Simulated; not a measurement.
# Te2Li2Ba2, a composed functional: a self-consistent calculation at fixed positions

Program: an electronic-structure code (development build), plane waves with its own PAW datasets. The cell is a known structure type with other elements put in, then strained and with its atoms displaced. It was generated, and needn't be a real material.

## Input

Lengths are in Å, energies in eV and positions fractional. Keys for the starting density, mixing and convergence are left out.

```yaml
crystal:
  lattice:
    - [4.74296, 0.083835, 0.093488]
    - [0.083835, 4.883547, -0.019031]
    - [0.14909, -0.03035, 7.86856]
  atoms:
    - { symbol: Te, position: [0.250299, 0.232858, 0.218984] }
    - { symbol: Te, position: [0.731661, 0.749835, 0.797988] }
    - { symbol: Li, position: [0.723911, 0.260837, 0.010403] }
    - { symbol: Li, position: [0.238487, 0.743046, 0.015518] }
    - { symbol: Ba, position: [0.267022, 0.251341, 0.670041] }
    - { symbol: Ba, position: [0.719323, 0.747625, 0.333936] }
kpoints:
  mp_grid: { grid: [4, 4, 3], shift: [0.5, 0.0, 0.5] }
magnetization:
  spin_polarized: false
scf:
  occupations: { method: fermi_dirac, width: 0.0359 }
  lower_state_search: "off"
hamiltonian:
  pseudopotentials: { kind: paw }
  xc: { exchange: rpw86, correlation: lda }
basis:
  ecutwfc: 420
```

## Result

- Free energy: -26744.2762 eV per cell, -4457.3794 eV per atom (its zero depends on the PAW datasets)
- Energy extrapolated to zero smearing: -26744.2636 eV per cell
- Valence electrons: 58
- k-points at the start of the run: 24
- Spin: not polarised

Electrons near each atom are the smooth valence density's integral over a sphere (radii in Å: Te 1.40, Li 1.40, Ba 1.40). The spheres may overlap, only waves up to 11 Å⁻¹ are summed, and the values aren't ionic charges.

| Atom | Electrons |
|---|---|
| Te 1 | 14.27 |
| Te 2 | 14.25 |
| Li 3 | 2.60 |
| Li 4 | 2.59 |
| Ba 5 | 7.42 |
| Ba 6 | 7.43 |

Long-wave Fourier components of the smooth valence density, as its integral over the cell times exp(-iG·r), in electrons:

| h k l | d, Å | Re | Im |
|---|---|---|---|
| 0 0 1 | 7.864 | 4.30 | -0.72 |
| 0 1 0 | 4.881 | 0.97 | 0.09 |
| 1 0 0 | 4.738 | -3.56 | -0.18 |
| 0 1 -1 | 4.164 | 13.6 | 2.36 |
| 0 1 1 | 4.131 | -13.5 | -0.10 |
| 1 0 1 | 4.130 | -13.6 | 0.22 |
| 1 0 -1 | 3.990 | 13.9 | 1.97 |
| 0 0 2 | 3.932 | -21.3 | 1.61 |
| 1 1 0 | 3.461 | -25.6 | -2.33 |
| 1 -1 0 | 3.342 | 24.8 | -0.15 |
| 1 1 1 | 3.194 | 1.56 | -0.09 |
| 1 1 -1 | 3.142 | 3.34 | 0.16 |
| 1 -1 1 | 3.113 | -3.70 | -0.39 |
| 1 0 2 | 3.085 | -14.1 | 0.33 |

This state isn't known to be the ground state.
